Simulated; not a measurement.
# InAu2Eu, a composed functional: a self-consistent calculation at fixed positions

Program: an electronic-structure code (development build), plane waves with its own PAW datasets. The cell is a known structure type with other elements put in, then strained and with its atoms displaced. It was generated, and needn't be a real material.

## Input

Lengths are in Å, energies in eV and positions fractional. Keys for the starting density, mixing and convergence are left out.

```yaml
crystal:
  lattice:
    - [-0.08411, 3.607239, 3.647918]
    - [3.581436, -0.011342, 3.575151]
    - [3.62075, 3.573785, -0.050656]
  atoms:
    - { symbol: In, position: [0.524204, 0.511549, 0.48107] }
    - { symbol: Au, position: [0.242568, 0.255781, 0.289759] }
    - { symbol: Au, position: [0.755656, 0.747101, 0.757136] }
    - { symbol: Eu, position: [0.98017, 0.984455, 0.020251], spin: 7.0 }
kpoints:
  mp_grid: { grid: [3, 3, 3], shift: [0, 0, 0] }
magnetization:
  spin_polarized: true
scf:
  occupations: { method: fermi_dirac }
hamiltonian:
  pseudopotentials: { kind: paw }
  xc:
    exchange: pbe
    correlation: pbe
    exx: [{ coeff: 0.197, omega: 1.191 }, { coeff: 0.063 }]
basis:
  ecutwfc: 420
```

## Result

The hybrid ran on the mesh above. Its free energy and density were then corrected to a 4×4×4 mesh, by adding the change that a PBE run showed between the two meshes.

- Free energy: -40671.3412 eV per cell, -10167.8353 eV per atom (its zero depends on the PAW datasets)
- Valence electrons: 68
- k-points at the start of the run: 14
- Spin: collinear
- Total spin moment of the cell: about 7.2 μB

Electrons near each atom are the smooth valence density's integral over a sphere (radii in Å: In 1.40, Au 1.40, Eu 1.40). The spheres may overlap, only waves up to 11 Å⁻¹ are summed, and the values aren't ionic charges. The spin moments are the program's own, from other spheres that don't overlap.

| Atom | Electrons | Spin moment, μB |
|---|---|---|
| In 1 | 11.35 | 0.05 |
| Au 2 | 17.82 | 0.03 |
| Au 3 | 17.82 | 0.03 |
| Eu 4 | 14.85 | 6.80 |

Long-wave Fourier components of the smooth valence density, as its integral over the cell times exp(-iG·r), in electrons:

| h k l | d, Å | Re | Im |
|---|---|---|---|
| 1 0 0 | 4.259 | 4.03 | 3.02 |
| 0 0 1 | 4.206 | -0.24 | -2.25 |
| 0 1 0 | 4.147 | 1.91 | 1.89 |
| 1 1 1 | 4.130 | 5.29 | 1.78 |
| 0 1 1 | 3.641 | -6.61 | 4.28 |
| 1 1 0 | 3.635 | -7.66 | 0.65 |
| 1 0 1 | 3.596 | -6.79 | 3.50 |
| 1 0 -1 | 2.617 | 34.6 | 3.45 |
| 1 -1 0 | 2.574 | 34.9 | 0.01 |
| 2 1 1 | 2.564 | 34.2 | -2.73 |
| 0 1 -1 | 2.549 | 34.0 | 3.36 |
| 1 1 2 | 2.543 | 33.3 | -5.91 |
| 1 2 1 | 2.530 | 33.7 | -2.68 |
| 1 -1 -1 | 2.222 | -1.19 | 1.70 |

This state isn't known to be the ground state.
